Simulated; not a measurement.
# Bi2Ni2O6, r2SCAN: a self-consistent calculation at fixed positions

Program: an electronic-structure code (development build), plane waves with its own PAW datasets. The cell is a known structure type with other elements put in, at an estimated volume, with no exact symmetry. It was generated, and needn't be a real material.

## Input

Lengths are in Å, energies in eV and positions fractional. Keys for the starting density, mixing and convergence are left out.

```yaml
crystal:
  lattice:
    - [5.53079933, 0.0, 0.0]
    - [-4.978e-05, 3.27225516, -4.52271183]
    - [-2.76530059, 1.57767024, 4.52271183]
  atoms:
    - { symbol: Bi, position: [0.0863, 0.54186, 0.73753] }
    - { symbol: Bi, position: [0.5868, 0.0422, 0.7379] }
    - { symbol: Ni, position: [0.3075, 0.2047, 0.1768] }
    - { symbol: Ni, position: [0.8055, 0.7033, 0.179] }
    - { symbol: O, position: [0.016, 0.408, 0.206] }
    - { symbol: O, position: [0.464, 0.393, 0.041] }
    - { symbol: O, position: [0.529, 0.903, 0.064] }
    - { symbol: O, position: [0.633, 0.4, 0.663] }
    - { symbol: O, position: [0.984, 0.888, 0.652] }
    - { symbol: O, position: [0.116, 0.885, 0.204] }
kpoints:
  mp_grid: { grid: [4, 4, 5], shift: [0.0, 0.5, 0.5] }
magnetization:
  spin_polarized: false
scf:
  occupations: { method: fermi_dirac, width: 0.0246 }
  lower_state_search: "off"
hamiltonian:
  pseudopotentials: { kind: paw }
  xc: r2scan
basis:
  ecutwfc: 500
```

## Result

- Free energy: -39918.8235 eV per cell, -3991.8824 eV per atom (its zero depends on the PAW datasets)
- Energy extrapolated to zero smearing: -39918.8157 eV per cell
- Valence electrons: 102
- k-points at the start of the run: 40
- Spin: not polarised

Electrons near each atom are the smooth valence density's integral over a sphere (radii in Å: Bi 1.40, Ni 1.38, O 0.95). The spheres may overlap, only waves up to 11 Å⁻¹ are summed, and the values aren't ionic charges.

| Atom | Electrons |
|---|---|
| Bi 1 | 12.69 |
| Bi 2 | 12.66 |
| Ni 3 | 17.79 |
| Ni 4 | 18.15 |
| O 5 | 5.66 |
| O 6 | 5.67 |
| O 7 | 5.66 |
| O 8 | 5.65 |
| O 9 | 5.67 |
| O 10 | 5.66 |

Long-wave Fourier components of the smooth valence density, as the integral over the cell of the density times exp(-iG·r), in electrons:

| h k l | d, Å | Re | Im |
|---|---|---|---|
| 0 1 0 | 4.579 | -0.65 | 0.59 |
| 1 0 0 | 4.523 | 0.42 | 0.26 |
| 1 0 -1 | 4.523 | -1.09 | 0.17 |
| 0 1 -1 | 4.523 | -1.01 | -0.35 |
| 0 0 1 | 3.929 | 18.3 | -11.7 |
| 1 -1 0 | 3.929 | 7.32 | -20.8 |
| 1 1 -1 | 3.929 | -1.01 | -21.3 |
| 1 1 0 | 2.791 | -29.6 | 13.9 |
| 1 -1 -1 | 2.791 | 21.4 | 23.3 |
| 0 2 -1 | 2.791 | -6.63 | -31.0 |
| 1 -1 1 | 2.765 | -5.05 | -29.2 |
| 1 1 -2 | 2.765 | 17.7 | -25.1 |
| 2 0 -1 | 2.765 | -28.4 | -11.3 |
| 0 1 1 | 2.384 | 0.44 | -0.85 |

This state isn't known to be the ground state. Spin polarisation was switched off, and a magnetic state may lie much lower.
